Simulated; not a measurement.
# KOsCl6, BLYP: a self-consistent calculation at fixed positions

Program: an electronic-structure code (development build), plane waves with its own PAW datasets. The cell is a crystal's, with a point defect. It was generated, and needn't be a real material.

## Input

Lengths are in Å, energies in eV and positions fractional. Keys for the starting density, mixing and convergence are left out.

```yaml
crystal:
  lattice:
    - [-0.100461, 4.836496, 5.004866]
    - [4.741086, 0.021859, 4.882546]
    - [4.867222, 4.840312, -0.104278]
  atoms:
    - { symbol: K, position: [0.238315, 0.252557, 0.270265] }
    - { symbol: Os, position: [0.019801, 0.994769, 0.983901] }
    - { symbol: Cl, position: [0.75829, 0.242413, 0.239703] }
    - { symbol: Cl, position: [0.237156, 0.779659, 0.242359] }
    - { symbol: Cl, position: [0.220515, 0.771178, 0.745182] }
    - { symbol: Cl, position: [0.774075, 0.21891, 0.755077] }
    - { symbol: Cl, position: [0.27513, 0.221235, 0.756996] }
    - { symbol: Cl, position: [0.765843, 0.770947, 0.244033] }
kpoints:
  mp_grid: { grid: [3, 3, 3], shift: [0.0, 0.5, 0.0] }
magnetization:
  spin_polarized: false
scf:
  occupations: { method: fermi_dirac }
  lower_state_search: "off"
hamiltonian:
  pseudopotentials: { kind: paw }
  xc: blyp
basis:
  ecutwfc: 420
```

## Result

- Free energy: -19466.9748 eV per cell, -2433.3719 eV per atom (its zero depends on the PAW datasets)
- Energy extrapolated to zero smearing: -19466.8183 eV per cell
- Valence electrons: 67
- k-points at the start of the run: 14
- Spin: not polarised

Electrons near each atom are the smooth valence density's integral over a sphere (radii in Å: K 1.40, Os 1.40, Cl 1.28). The spheres may overlap, only waves up to 11 Å⁻¹ are summed, and the values aren't ionic charges.

| Atom | Electrons |
|---|---|
| K 1 | 7.79 |
| Os 2 | 14.76 |
| Cl 3 | 6.16 |
| Cl 4 | 6.22 |
| Cl 5 | 6.24 |
| Cl 6 | 6.22 |
| Cl 7 | 6.16 |
| Cl 8 | 6.18 |

Long-wave Fourier components of the smooth valence density, as its integral over the cell times exp(-iG·r), in electrons:

| h k l | d, Å | Re | Im |
|---|---|---|---|
| 0 0 1 | 5.735 | 13.4 | -5.86 |
| 1 0 0 | 5.729 | 16.1 | -8.65 |
| 1 1 1 | 5.578 | 14.1 | 7.08 |
| 0 1 0 | 5.544 | 18.0 | -6.72 |
| 1 1 0 | 4.992 | 16.5 | -0.52 |
| 0 1 1 | 4.851 | 16.0 | 2.96 |
| 1 0 1 | 4.827 | 16.1 | 0.18 |
| 1 0 -1 | 3.562 | 7.13 | -0.62 |
| 2 1 1 | 3.477 | 7.42 | 2.42 |
| 0 1 -1 | 3.463 | 7.62 | -0.98 |
| 1 1 2 | 3.431 | 7.13 | -1.71 |
| 1 -1 0 | 3.412 | 7.57 | -2.86 |
| 1 2 1 | 3.401 | 7.34 | 0.24 |
| 2 1 0 | 3.033 | 8.79 | 3.38 |

This state isn't known to be the ground state.
